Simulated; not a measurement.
# As4KClO6, r2SCAN: a self-consistent calculation at fixed positions

Program: an electronic-structure code (development build), plane waves with its own PAW datasets. The cell matches entry 4518918 of the Crystallography Open Database, at 0.997 times its volume per atom.

## Input

Lengths are in Å, energies in eV and positions fractional. Keys for the starting density, mixing and convergence are left out.

```yaml
crystal:
  lattice:
    - [5.219751, 0.0, 0.0]
    - [-2.609876, 4.520441, 0.0]
    - [0.0, 0.0, 8.838166]
  atoms:
    - { symbol: As, position: [0.33333, 0.66667, 0.29528] }
    - { symbol: As, position: [0.66667, 0.33333, 0.29528] }
    - { symbol: As, position: [0.33333, 0.66667, 0.70472] }
    - { symbol: As, position: [0.66667, 0.33333, 0.70472] }
    - { symbol: K, position: [0.0, 0.0, 0.0] }
    - { symbol: Cl, position: [0.0, 0.0, 0.5] }
    - { symbol: O, position: [0.5, 0.5, 0.1861] }
    - { symbol: O, position: [0.0, 0.5, 0.1861] }
    - { symbol: O, position: [0.5, 0.0, 0.1861] }
    - { symbol: O, position: [0.5, 0.5, 0.8139] }
    - { symbol: O, position: [0.5, 0.0, 0.8139] }
    - { symbol: O, position: [0.0, 0.5, 0.8139] }
kpoints:
  mp_grid: { grid: [4, 4, 2], shift: [0.0, 0.0, 0.5] }
magnetization:
  spin_polarized: false
scf:
  occupations: { method: fermi_dirac }
  lower_state_search: "off"
hamiltonian:
  pseudopotentials: { kind: paw }
  xc: r2scan
basis:
  ecutwfc: 500
```

## Result

- Free energy: -25497.4316 eV per cell, -2124.7860 eV per atom (its zero depends on the PAW datasets)
- Energy extrapolated to zero smearing: -25497.4316 eV per cell
- Valence electrons: 112
- k-points at the start of the run: 4
- Spin: not polarised

Electrons near each atom are the smooth valence density's integral over a sphere (radii in Å: As 1.40, K 1.40, Cl 1.28, O 0.95). The spheres may overlap, only waves up to 11 Å⁻¹ are summed, and the values aren't ionic charges.

| Atom | Electrons |
|---|---|
| As 1 | 15.15 |
| As 2 | 15.15 |
| As 3 | 15.15 |
| As 4 | 15.15 |
| K 5 | 7.79 |
| Cl 6 | 6.17 |
| O 7 | 5.83 |
| O 8 | 5.83 |
| O 9 | 5.83 |
| O 10 | 5.83 |
| O 11 | 5.83 |
| O 12 | 5.83 |

Long-wave Fourier components of the smooth valence density, as its integral over the cell times exp(-iG·r), in electrons:

| h k l | d, Å | Re | Im |
|---|---|---|---|
| 0 0 1 | 8.838 | -0.51 | 0.00 |
| 1 0 0 | 4.520 | -22.9 | 0.00 |
| 0 1 0 | 4.520 | -22.9 | 0.00 |
| 1 -1 0 | 4.520 | -22.9 | 0.00 |
| 0 0 2 | 4.419 | -49.9 | 0.00 |
| 1 0 1 | 4.025 | 3.95 | 0.00 |
| 1 0 -1 | 4.025 | 3.95 | 0.00 |
| 0 1 1 | 4.025 | 3.95 | 0.00 |
| 0 1 -1 | 4.025 | 3.95 | 0.00 |
| 1 -1 1 | 4.025 | 3.95 | 0.00 |
| 1 -1 -1 | 4.025 | 3.95 | 0.00 |
| 0 1 2 | 3.160 | 32.4 | 0.00 |
| 0 1 -2 | 3.160 | 32.4 | 0.00 |
| 1 0 2 | 3.160 | 32.4 | 0.00 |

This state isn't known to be the ground state.
